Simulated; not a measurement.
# SLiO4, HSE06: a self-consistent calculation at fixed positions

Program: an electronic-structure code (development build), plane waves with its own PAW datasets. The cell is a known structure type with other elements put in, at an estimated volume. It was generated, and needn't be a real material.

## Input

Lengths are in Å, energies in eV and positions fractional. Keys for the starting density, mixing and convergence are left out.

```yaml
crystal:
  lattice:
    - [0.0, 4.541286, 0.0]
    - [4.541286, 0.0, 0.0]
    - [2.270643, 2.270643, -3.489407]
  atoms:
    - { symbol: S, position: [0.0, 0.0, 0.0] }
    - { symbol: Li, position: [0.75, 0.25, 0.5] }
    - { symbol: O, position: [0.364, 0.002, 0.74] }
    - { symbol: O, position: [0.998, 0.104, 0.26] }
    - { symbol: O, position: [0.896, 0.258, 0.74] }
    - { symbol: O, position: [0.742, 0.636, 0.26] }
kpoints:
  mp_grid: { grid: [3, 3, 3], shift: [0, 0, 0] }
magnetization:
  spin_polarized: false
scf:
  occupations: { method: fermi_dirac }
hamiltonian:
  pseudopotentials: { kind: paw }
  xc: hse06
basis:
  ecutwfc: 420
```

## Result

The hybrid ran on the mesh above. Its free energy and density were then corrected to a 5×5×5 mesh, by adding the change that a PBE run showed between the two meshes.

- Free energy: -3371.2135 eV per cell, -561.8689 eV per atom (its zero depends on the PAW datasets)
- Valence electrons: 33
- k-points at the start of the run: 6
- Spin: not polarised

Electrons near each atom are the smooth valence density's integral over a sphere (radii in Å: S 1.32, Li 1.40, O 0.95). The spheres may overlap, only waves up to 11 Å⁻¹ are summed, and the values aren't ionic charges.

| Atom | Electrons |
|---|---|
| S 1 | 9.43 |
| Li 2 | 8.12 |
| O 3 | 5.88 |
| O 4 | 5.88 |
| O 5 | 5.88 |
| O 6 | 5.88 |

Long-wave Fourier components of the smooth valence density, as its integral over the cell times exp(-iG·r), in electrons:

| h k l | d, Å | Re | Im |
|---|---|---|---|
| 0 1 0 | 3.806 | 8.51 | -6.46 |
| 0 1 1 | 3.806 | 8.51 | 6.46 |
| 1 0 0 | 3.806 | 8.51 | 6.46 |
| 1 0 1 | 3.806 | 8.51 | -6.46 |
| 0 0 1 | 3.489 | -0.51 | 0.00 |
| 1 1 1 | 3.211 | 1.75 | 0.00 |
| 1 -1 0 | 3.211 | 1.75 | 0.00 |
| 1 1 0 | 2.363 | 2.94 | -10.6 |
| 1 1 2 | 2.363 | 2.94 | 10.6 |
| 1 -1 1 | 2.363 | 2.94 | -10.6 |
| 1 -1 -1 | 2.363 | 2.94 | 10.6 |
| 0 2 1 | 2.271 | -4.26 | 0.00 |
| 2 0 1 | 2.271 | -4.26 | 0.00 |
| 0 1 2 | 2.070 | -3.03 | 0.87 |

This state isn't known to be the ground state.
